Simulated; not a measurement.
# P4Mg2Eu2, PBE +U: a self-consistent calculation at fixed positions

Program: an electronic-structure code (development build), plane waves with its own PAW datasets. The cell is a known structure type with other elements put in, then strained and with its atoms displaced. It was generated, and needn't be a real material.

## Input

Lengths are in Å, energies in eV and positions fractional. Keys for the starting density, mixing and convergence are left out.

```yaml
crystal:
  lattice:
    - [0.046687, 6.312645, -0.003513]
    - [6.330053, 0.046687, -0.017329]
    - [3.203658, 3.182765, -5.612058]
  atoms:
    - { symbol: P, position: [0.385954, 0.383605, 0.755626] }
    - { symbol: P, position: [0.618151, 0.156758, 0.237311] }
    - { symbol: P, position: [0.856243, 0.882785, 0.766681] }
    - { symbol: P, position: [0.171837, 0.677397, 0.228126] }
    - { symbol: Mg, position: [0.491113, 0.466088, 0.030528] }
    - { symbol: Mg, position: [0.262396, 0.739016, 0.476633] }
    - { symbol: Eu, position: [0.983757, 0.98196, 0.031094], spin: 7.0 }
    - { symbol: Eu, position: [0.793624, 0.250025, 0.466392], spin: -7.0 }
kpoints:
  mp_grid: { grid: [4, 4, 3], shift: [0.5, 0.0, 0.5] }
magnetization:
  spin_polarized: true
scf:
  occupations: { method: fermi_dirac, width: 0.0496 }
hamiltonian:
  pseudopotentials: { kind: paw }
  xc: pbe
  hubbard:
    projectors: all-electron-ortho-atomic
    sites: [{ species: Eu, l: f, u: 4.15, j: 0.89 }]
basis:
  ecutwfc: 420
```

## Result

- Free energy: -24402.8083 eV per cell, -3050.3510 eV per atom (its zero depends on the PAW datasets)
- Energy extrapolated to zero smearing: -24402.7628 eV per cell
- Valence electrons: 74
- k-points at the start of the run: 24
- Spin: collinear
- Total spin moment of the cell: about -0.9 μB

Electrons near each atom are the smooth valence density's integral over a sphere (radii in Å: P 1.39, Mg 1.40, Eu 1.40). The spheres may overlap, only waves up to 11 Å⁻¹ are summed, and the values aren't ionic charges. The spin moments are the program's own, from other spheres that don't overlap.

| Atom | Electrons | Spin moment, μB |
|---|---|---|
| P 1 | 4.34 | -0.14 |
| P 2 | 4.59 | -0.04 |
| P 3 | 4.43 | -0.16 |
| P 4 | 4.61 | -0.07 |
| Mg 5 | 9.09 | 0.00 |
| Mg 6 | 8.98 | -0.01 |
| Eu 7 | 14.97 | 6.39 |
| Eu 8 | 14.90 | -6.48 |

Long-wave Fourier components of the smooth valence density, as its integral over the cell times exp(-iG·r), in electrons:

| h k l | d, Å | Re | Im |
|---|---|---|---|
| 0 0 1 | 5.602 | 1.41 | -8.53 |
| 0 1 1 | 5.524 | 4.49 | 3.67 |
| 1 0 1 | 5.502 | 2.66 | -4.83 |
| 0 1 0 | 5.498 | 5.10 | -5.21 |
| 1 0 0 | 5.497 | 6.62 | 5.31 |
| 1 1 1 | 4.503 | -0.16 | -0.65 |
| 1 -1 0 | 4.437 | 0.47 | 2.75 |
| 1 1 2 | 3.518 | 34.6 | -8.73 |
| 1 1 0 | 3.502 | 38.0 | 10.8 |
| 1 -1 -1 | 3.483 | 35.9 | -14.8 |
| 1 -1 1 | 3.473 | 34.6 | 4.10 |
| 0 1 2 | 3.224 | 4.16 | -3.99 |
| 1 0 2 | 3.216 | 3.47 | 2.78 |
| 1 0 -1 | 3.212 | 0.41 | -1.09 |

This state isn't known to be the ground state.
